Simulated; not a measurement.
# Ru4Si4Ti4, PBE: a self-consistent calculation at fixed positions

Program: an electronic-structure code (development build), plane waves with its own PAW datasets. The cell is a known structure type with other elements put in, then strained and with its atoms displaced. It was generated, and needn't be a real material.

## Input

Lengths are in Å, energies in eV and positions fractional. Keys for the starting density, mixing and convergence are left out.

```yaml
crystal:
  lattice:
    - [6.425287, -0.014029, -0.32188]
    - [-0.016011, 7.389362, 0.016411]
    - [-0.192121, 0.008583, 3.758978]
  atoms:
    - { symbol: Ru, position: [0.118663, 0.562649, 0.219343] }
    - { symbol: Ru, position: [0.875592, 0.435518, 0.744753] }
    - { symbol: Ru, position: [0.648243, 0.935641, 0.244198] }
    - { symbol: Ru, position: [0.360968, 0.045938, 0.786932] }
    - { symbol: Si, position: [0.780283, 0.636251, 0.253491] }
    - { symbol: Si, position: [0.2122, 0.389908, 0.699504] }
    - { symbol: Si, position: [0.26846, 0.863412, 0.260907] }
    - { symbol: Si, position: [0.729175, 0.132, 0.751845] }
    - { symbol: Ti, position: [0.02882, 0.17756, 0.263642] }
    - { symbol: Ti, position: [0.990368, 0.785637, 0.785063] }
    - { symbol: Ti, position: [0.523887, 0.320398, 0.244249] }
    - { symbol: Ti, position: [0.486417, 0.677932, 0.772959] }
kpoints:
  mp_grid: { grid: [3, 3, 5], shift: [0.0, 0.0, 0.0] }
magnetization:
  spin_polarized: false
scf:
  occupations: { method: tetrahedron }
  lower_state_search: "off"
hamiltonian:
  pseudopotentials: { kind: paw }
  xc: pbe
basis:
  ecutwfc: 420
```

## Result

- Free energy: -36063.0823 eV per cell, -3005.2569 eV per atom (its zero depends on the PAW datasets)
- Valence electrons: 128
- k-points at the start of the run: 23
- Spin: not polarised

Electrons near each atom are the smooth valence density's integral over a sphere (radii in Å: Ru 1.40, Si 1.40, Ti 1.40). The spheres may overlap, only waves up to 11 Å⁻¹ are summed, and the values aren't ionic charges.

| Atom | Electrons |
|---|---|
| Ru 1 | 15.86 |
| Ru 2 | 15.69 |
| Ru 3 | 15.46 |
| Ru 4 | 15.41 |
| Si 5 | 4.20 |
| Si 6 | 4.20 |
| Si 7 | 4.00 |
| Si 8 | 3.89 |
| Ti 9 | 10.88 |
| Ti 10 | 11.16 |
| Ti 11 | 10.79 |
| Ti 12 | 10.89 |

Long-wave Fourier components of the smooth valence density, as its integral over the cell times exp(-iG·r), in electrons:

| h k l | d, Å | Re | Im |
|---|---|---|---|
| 0 1 0 | 7.389 | -2.02 | 2.68 |
| 1 0 0 | 6.400 | 3.46 | 0.33 |
| 1 -1 0 | 4.848 | -19.4 | -1.02 |
| 1 1 0 | 4.828 | -18.9 | -0.63 |
| 0 0 1 | 3.745 | 6.84 | -0.43 |
| 0 2 0 | 3.695 | 9.53 | -0.94 |
| 1 0 -1 | 3.384 | -2.82 | -2.05 |
| 0 1 1 | 3.346 | -8.35 | 1.82 |
| 0 1 -1 | 3.335 | 10.2 | 5.52 |
| 1 -2 0 | 3.205 | 16.5 | 2.21 |
| 2 0 0 | 3.200 | 20.8 | -2.61 |
| 1 2 0 | 3.194 | -19.4 | -4.43 |
| 1 0 1 | 3.099 | 0.69 | -2.80 |
| 1 -1 -1 | 3.084 | -23.2 | 1.12 |

This state isn't known to be the ground state.
